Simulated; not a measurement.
# O3LaV, a composed functional: a self-consistent calculation at fixed positions

Program: an electronic-structure code (development build), plane waves with its own PAW datasets. The cell is disordered. It was generated, and needn't be a real material.

## Input

Lengths are in Å, energies in eV and positions fractional. Keys for the starting density, mixing and convergence are left out.

```yaml
crystal:
  lattice:
    - [3.438111, -0.385558, -0.199052]
    - [0.056446, 4.322603, -0.107168]
    - [0.644702, 0.541387, 3.987313]
  atoms:
    - { symbol: O, position: [0.039737, 0.311921, 0.855601] }
    - { symbol: O, position: [0.775521, 0.589259, 0.365445] }
    - { symbol: O, position: [0.191709, 0.563417, 0.471499] }
    - { symbol: La, position: [0.517189, 0.076436, 0.307705] }
    - { symbol: V, position: [0.550001, 0.615129, 0.849395] }
kpoints:
  mp_grid: { grid: [5, 4, 5], shift: [0.0, 0.0, 0.0] }
magnetization:
  spin_polarized: false
scf:
  occupations: { method: fermi_dirac }
  lower_state_search: "off"
hamiltonian:
  pseudopotentials: { kind: paw }
  xc: { exchange: { b88: 0.74, rpw86: 0.26 }, correlation: lda }
basis:
  ecutwfc: 420
```

## Result

- Free energy: -11022.1693 eV per cell, -2204.4339 eV per atom (its zero depends on the PAW datasets)
- Energy extrapolated to zero smearing: -11022.0888 eV per cell
- Valence electrons: 42
- k-points at the start of the run: 51
- Spin: not polarised

Electrons near each atom are the smooth valence density's integral over a sphere (radii in Å: O 0.95, La 1.40, V 1.40). The spheres may overlap, only waves up to 11 Å⁻¹ are summed, and the values aren't ionic charges.

| Atom | Electrons |
|---|---|
| O 1 | 5.67 |
| O 2 | 5.79 |
| O 3 | 5.75 |
| La 4 | 8.55 |
| V 5 | 12.44 |

Long-wave Fourier components of the smooth valence density, as the integral over the cell of the density times exp(-iG·r), in electrons:

| h k l | d, Å | Re | Im |
|---|---|---|---|
| 0 1 0 | 4.273 | -13.0 | 3.57 |
| 0 0 1 | 4.031 | -1.44 | 1.68 |
| 1 0 0 | 3.433 | -6.82 | 2.43 |
| 0 1 1 | 3.125 | -0.59 | -8.56 |
| 1 -1 0 | 2.829 | 2.06 | 5.43 |
| 0 1 -1 | 2.771 | 1.24 | 3.62 |
| 1 0 1 | 2.749 | -0.82 | 1.38 |
| 1 1 0 | 2.546 | -3.51 | -7.13 |
| 1 0 -1 | 2.496 | -3.79 | 2.40 |
| 1 -1 1 | 2.317 | -2.30 | 9.77 |
| 1 -1 -1 | 2.314 | 13.5 | -2.36 |
| 1 1 1 | 2.308 | 9.73 | -2.75 |
| 0 2 0 | 2.136 | 3.06 | -10.4 |
| 1 1 -1 | 2.025 | -3.50 | -9.93 |

This state isn't known to be the ground state.
